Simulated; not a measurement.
# Rh3NdB, r2SCAN: a self-consistent calculation at fixed positions

Program: an electronic-structure code (development build), plane waves with its own PAW datasets. The cell matches entry 1511263 of the Crystallography Open Database, at 1.003 times its volume per atom.

## Input

Lengths are in Å, energies in eV and positions fractional. Keys for the starting density, mixing and convergence are left out.

```yaml
crystal:
  lattice:
    - [4.213786, 0.0, 0.0]
    - [0.0, 4.213786, 0.0]
    - [0.0, 0.0, 4.213786]
  atoms:
    - { symbol: Rh, position: [0.0, 0.5, 0.5] }
    - { symbol: Rh, position: [0.5, 0.0, 0.5] }
    - { symbol: Rh, position: [0.5, 0.5, 0.0] }
    - { symbol: Nd, position: [0.0, 0.0, 0.0] }
    - { symbol: B, position: [0.5, 0.5, 0.5] }
kpoints:
  mp_grid: { grid: [4, 4, 4], shift: [0.0, 0.0, 0.0] }
magnetization:
  spin_polarized: false
scf:
  occupations: { method: fermi_dirac }
  lower_state_search: standard
hamiltonian:
  pseudopotentials: { kind: paw }
  xc: r2scan
basis:
  ecutwfc: 500
```

## Result

- Free energy: -26748.6846 eV per cell, -5349.7369 eV per atom (its zero depends on the PAW datasets)
- Energy extrapolated to zero smearing: -26748.4757 eV per cell
- Valence electrons: 68
- k-points at the start of the run: 36 (the crystal's symmetry wasn't imposed)
- Spin: not polarised

Electrons near each atom are the smooth valence density's integral over a sphere (radii in Å: Rh 1.40, Nd 1.40, B 1.15). The spheres may overlap, only waves up to 11 Å⁻¹ are summed, and the values aren't ionic charges.

| Atom | Electrons |
|---|---|
| Rh 1 | 16.49 |
| Rh 2 | 16.49 |
| Rh 3 | 16.49 |
| Nd 4 | 11.61 |
| B 5 | 3.35 |

Long-wave Fourier components of the smooth valence density, as its integral over the cell times exp(-iG·r), in electrons:

| h k l | d, Å | Re | Im |
|---|---|---|---|
| 0 0 1 | 4.214 | -6.15 | 0.00 |
| 0 1 0 | 4.214 | -6.15 | 0.00 |
| 1 0 0 | 4.214 | -6.15 | 0.00 |
| 0 1 1 | 2.980 | -2.94 | 0.00 |
| 0 1 -1 | 2.980 | -2.94 | 0.00 |
| 1 0 1 | 2.980 | -2.94 | 0.00 |
| 1 0 -1 | 2.980 | -2.94 | 0.00 |
| 1 1 0 | 2.980 | -2.94 | 0.00 |
| 1 -1 0 | 2.980 | -2.94 | 0.00 |
| 1 1 1 | 2.433 | 29.9 | 0.00 |
| 1 1 -1 | 2.433 | 29.9 | 0.00 |
| 1 -1 1 | 2.433 | 29.9 | 0.00 |
| 1 -1 -1 | 2.433 | 29.9 | 0.00 |
| 0 0 2 | 2.107 | 25.7 | 0.00 |

This state isn't known to be the ground state.
